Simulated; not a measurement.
# Au2Cu8Al2, PBEsol with spin-orbit coupling: a self-consistent calculation at fixed positions

Program: an electronic-structure code (development build), plane waves with its own PAW datasets. The cell is a known structure type with other elements put in, at an estimated volume. It was generated, and needn't be a real material.

## Input

Lengths are in Å, energies in eV and positions fractional. Keys for the starting density, mixing and convergence are left out.

```yaml
crystal:
  lattice:
    - [0.0, 5.648994, 0.0]
    - [5.648994, 0.0, 0.0]
    - [2.824497, 2.824497, -6.57129]
  atoms:
    - { symbol: Au, position: [0.375, 0.125, 0.75] }
    - { symbol: Au, position: [0.625, 0.875, 0.25] }
    - { symbol: Cu, position: [0.8952, 0.7999, 0.9182] }
    - { symbol: Cu, position: [0.2999, 0.1866, 0.4182] }
    - { symbol: Cu, position: [0.6866, 0.2819, 0.9182] }
    - { symbol: Cu, position: [0.7819, 0.3952, 0.4182] }
    - { symbol: Cu, position: [0.1048, 0.2001, 0.0818] }
    - { symbol: Cu, position: [0.7001, 0.8134, 0.5818] }
    - { symbol: Cu, position: [0.3134, 0.7181, 0.0818] }
    - { symbol: Cu, position: [0.2181, 0.6048, 0.5818] }
    - { symbol: Al, position: [0.875, 0.625, 0.75] }
    - { symbol: Al, position: [0.125, 0.375, 0.25] }
kpoints:
  mp_grid: { grid: [4, 4, 3], shift: [0.0, 0.0, 0.0] }
magnetization:
  noncollinear: true
  spin_orbit: true
scf:
  occupations: { method: fermi_dirac, width: 0.0279 }
hamiltonian:
  pseudopotentials: { kind: paw_fr }
  xc: pbesol
basis:
  ecutwfc: 420
```

## Result

- Free energy: -79834.0067 eV per cell, -6652.8339 eV per atom (its zero depends on the PAW datasets)
- Energy extrapolated to zero smearing: -79834.0005 eV per cell
- Valence electrons: 196
- k-points at the start of the run: 26
- Spin: spinor wavefunctions, with every site's spin moment under 0.01 μB

Electrons near each atom are the smooth valence density's integral over a sphere (radii in Å: Au 1.40, Cu 1.40, Al 1.40). The spheres may overlap, only waves up to 11 Å⁻¹ are summed, and the values aren't ionic charges.

| Atom | Electrons |
|---|---|
| Au 1 | 17.78 |
| Au 2 | 17.78 |
| Cu 3 | 18.48 |
| Cu 4 | 18.48 |
| Cu 5 | 18.49 |
| Cu 6 | 18.48 |
| Cu 7 | 18.48 |
| Cu 8 | 18.48 |
| Cu 9 | 18.49 |
| Cu 10 | 18.48 |
| Al 11 | 4.48 |
| Al 12 | 4.48 |

Long-wave Fourier components of the smooth valence density, as its integral over the cell times exp(-iG·r), in electrons:

| h k l | d, Å | Re | Im |
|---|---|---|---|
| 0 1 0 | 5.190 | 9.90 | 0.00 |
| 0 1 1 | 5.190 | 9.90 | 0.00 |
| 1 0 0 | 5.190 | -9.90 | 0.00 |
| 1 0 1 | 5.190 | 9.91 | 0.00 |
| 0 1 2 | 3.462 | 19.2 | 0.00 |
| 0 1 -1 | 3.462 | 19.2 | 0.00 |
| 1 0 2 | 3.462 | -19.2 | 0.00 |
| 1 0 -1 | 3.462 | 19.2 | 0.00 |
| 1 1 0 | 3.413 | -24.9 | 0.00 |
| 1 1 2 | 3.413 | 24.9 | 0.00 |
| 1 -1 1 | 3.413 | 24.9 | 0.00 |
| 1 -1 -1 | 3.413 | -24.9 | 0.00 |
| 0 0 2 | 3.286 | 35.4 | 0.00 |
| 0 2 1 | 2.825 | -18.6 | 0.00 |

This state isn't known to be the ground state.
